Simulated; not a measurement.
# Zn2V4F8, BLYP: a self-consistent calculation at fixed positions

Program: an electronic-structure code (development build), plane waves with its own PAW datasets. The cell is a known structure type with other elements put in, then strained and with its atoms displaced. It was generated, and needn't be a real material.

## Input

Lengths are in Å, energies in eV and positions fractional. Keys for the starting density, mixing and convergence are left out.

```yaml
crystal:
  lattice:
    - [-0.047197, 4.507846, 4.474046]
    - [4.545733, -0.054251, 4.481099]
    - [4.525481, 4.494648, -0.033998]
  atoms:
    - { symbol: Zn, position: [0.997349, 0.995398, 0.008941] }
    - { symbol: Zn, position: [0.236356, 0.257832, 0.224379] }
    - { symbol: V, position: [0.653294, 0.63751, 0.621586] }
    - { symbol: V, position: [0.151708, 0.61785, 0.619266] }
    - { symbol: V, position: [0.634581, 0.644676, 0.15141] }
    - { symbol: V, position: [0.629082, 0.125319, 0.613548] }
    - { symbol: F, position: [0.381783, 0.373588, 0.377642] }
    - { symbol: F, position: [0.414496, 0.855462, 0.850298] }
    - { symbol: F, position: [0.358815, 0.371374, 0.886684] }
    - { symbol: F, position: [0.88161, 0.378145, 0.856137] }
    - { symbol: F, position: [0.861552, 0.369397, 0.417582] }
    - { symbol: F, position: [0.881338, 0.84813, 0.860046] }
    - { symbol: F, position: [0.354849, 0.853625, 0.396646] }
    - { symbol: F, position: [0.883756, 0.853001, 0.406609] }
kpoints:
  mp_grid: { grid: [4, 4, 4], shift: [0.5, 0.5, 0.0] }
magnetization:
  spin_polarized: false
scf:
  occupations: { method: cold, width: 0.0932 }
  lower_state_search: "off"
hamiltonian:
  pseudopotentials: { kind: paw }
  xc: blyp
basis:
  ecutwfc: 420
```

## Result

- Free energy: -24815.8473 eV per cell, -1772.5605 eV per atom (its zero depends on the PAW datasets)
- Energy extrapolated to zero smearing: -24815.8517 eV per cell
- Valence electrons: 132
- k-points at the start of the run: 32
- Spin: not polarised

Electrons near each atom are the smooth valence density's integral over a sphere (radii in Å: Zn 1.40, V 1.40, F 0.96). The spheres may overlap, only waves up to 11 Å⁻¹ are summed, and the values aren't ionic charges.

| Atom | Electrons |
|---|---|
| Zn 1 | 11.25 |
| Zn 2 | 11.74 |
| V 3 | 12.18 |
| V 4 | 12.15 |
| V 5 | 11.94 |
| V 6 | 11.97 |
| F 7 | 6.70 |
| F 8 | 6.72 |
| F 9 | 6.77 |
| F 10 | 6.72 |
| F 11 | 6.74 |
| F 12 | 6.74 |
| F 13 | 6.75 |
| F 14 | 6.76 |

Long-wave Fourier components of the smooth valence density, as its integral over the cell times exp(-iG·r), in electrons:

| h k l | d, Å | Re | Im |
|---|---|---|---|
| 0 1 0 | 5.259 | -6.75 | 8.61 |
| 1 0 0 | 5.247 | -3.25 | 6.17 |
| 0 0 1 | 5.228 | -9.68 | 6.60 |
| 1 1 1 | 5.176 | -9.18 | -5.52 |
| 0 1 1 | 4.559 | 0.73 | -2.39 |
| 1 0 1 | 4.528 | -0.52 | -2.73 |
| 1 1 0 | 4.494 | -3.62 | 0.72 |
| 1 -1 0 | 3.237 | 17.8 | 2.67 |
| 1 0 -1 | 3.210 | 18.0 | -3.64 |
| 0 1 -1 | 3.204 | 17.6 | -2.68 |
| 1 2 1 | 3.191 | 17.2 | -3.34 |
| 1 1 2 | 3.189 | 18.1 | 9.40 |
| 2 1 1 | 3.175 | 17.3 | 7.33 |
| 1 -1 -1 | 2.757 | 22.6 | 22.7 |

This state isn't known to be the ground state.
